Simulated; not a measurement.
# Ce4Se3O4, PBE: a self-consistent calculation at fixed positions

Program: an electronic-structure code (development build), plane waves with its own PAW datasets. The cell is strained, with displaced atoms. It was generated, and needn't be a real material.

## Input

Lengths are in Å, energies in eV and positions fractional. Keys for the starting density, mixing and convergence are left out.

```yaml
crystal:
  lattice:
    - [-8.643454, 0.097545, 0.007333]
    - [0.046382, -4.140648, 0.052691]
    - [-0.028776, 1.985927, 6.64824]
  atoms:
    - { symbol: Ce, position: [0.998543, 0.001608, 0.038849] }
    - { symbol: Ce, position: [0.500499, 0.056973, 0.037954] }
    - { symbol: Ce, position: [0.775688, 0.66253, 0.373346] }
    - { symbol: Ce, position: [0.232597, 0.670835, 0.355358] }
    - { symbol: Se, position: [0.63882, 0.372298, 0.726596] }
    - { symbol: Se, position: [0.365456, 0.373417, 0.718407] }
    - { symbol: Se, position: [0.985886, 0.28273, 0.633987] }
    - { symbol: O, position: [0.746928, 0.097021, 0.168552] }
    - { symbol: O, position: [0.242897, 0.056064, 0.179889] }
    - { symbol: O, position: [0.971786, 0.589659, 0.16388] }
    - { symbol: O, position: [0.520663, 0.591506, 0.209848] }
kpoints:
  mp_grid: { grid: [2, 5, 3], shift: [0.0, 0.5, 0.5] }
magnetization:
  spin_polarized: false
scf:
  occupations: { method: fermi_dirac }
  lower_state_search: "off"
hamiltonian:
  pseudopotentials: { kind: paw }
  xc: pbe
basis:
  ecutwfc: 420
```

## Result

- Free energy: -44997.6949 eV per cell, -4090.6995 eV per atom (its zero depends on the PAW datasets)
- Energy extrapolated to zero smearing: -44997.1460 eV per cell
- Valence electrons: 120
- k-points at the start of the run: 16
- Spin: not polarised

Electrons near each atom are the smooth valence density's integral over a sphere (radii in Å: Ce 1.40, Se 1.40, O 0.95). The spheres may overlap, only waves up to 11 Å⁻¹ are summed, and the values aren't ionic charges.

| Atom | Electrons |
|---|---|
| Ce 1 | 9.49 |
| Ce 2 | 9.40 |
| Ce 3 | 9.36 |
| Ce 4 | 9.31 |
| Se 5 | 15.06 |
| Se 6 | 15.05 |
| Se 7 | 14.98 |
| O 8 | 5.67 |
| O 9 | 5.70 |
| O 10 | 5.77 |
| O 11 | 5.64 |

Long-wave Fourier components of the smooth valence density, as its integral over the cell times exp(-iG·r), in electrons:

| h k l | d, Å | Re | Im |
|---|---|---|---|
| 1 0 0 | 8.642 | -1.78 | 3.51 |
| 0 0 1 | 6.673 | 0.80 | 0.30 |
| 1 0 1 | 5.287 | -6.78 | -8.62 |
| 1 0 -1 | 5.276 | -5.78 | 8.90 |
| 2 0 0 | 4.321 | 9.17 | 3.02 |
| 0 1 0 | 3.982 | -13.6 | -20.7 |
| 0 1 -1 | 3.925 | -13.6 | 19.0 |
| 1 -1 0 | 3.646 | 6.56 | -5.21 |
| 2 0 1 | 3.630 | 9.42 | 9.20 |
| 2 0 -1 | 3.623 | 12.6 | -13.6 |
| 1 -1 1 | 3.604 | -0.97 | 0.68 |
| 1 1 0 | 3.588 | 10.0 | 0.40 |
| 1 1 -1 | 3.545 | 2.50 | -1.68 |
| 0 0 2 | 3.337 | -27.0 | -28.3 |

This state isn't known to be the ground state.
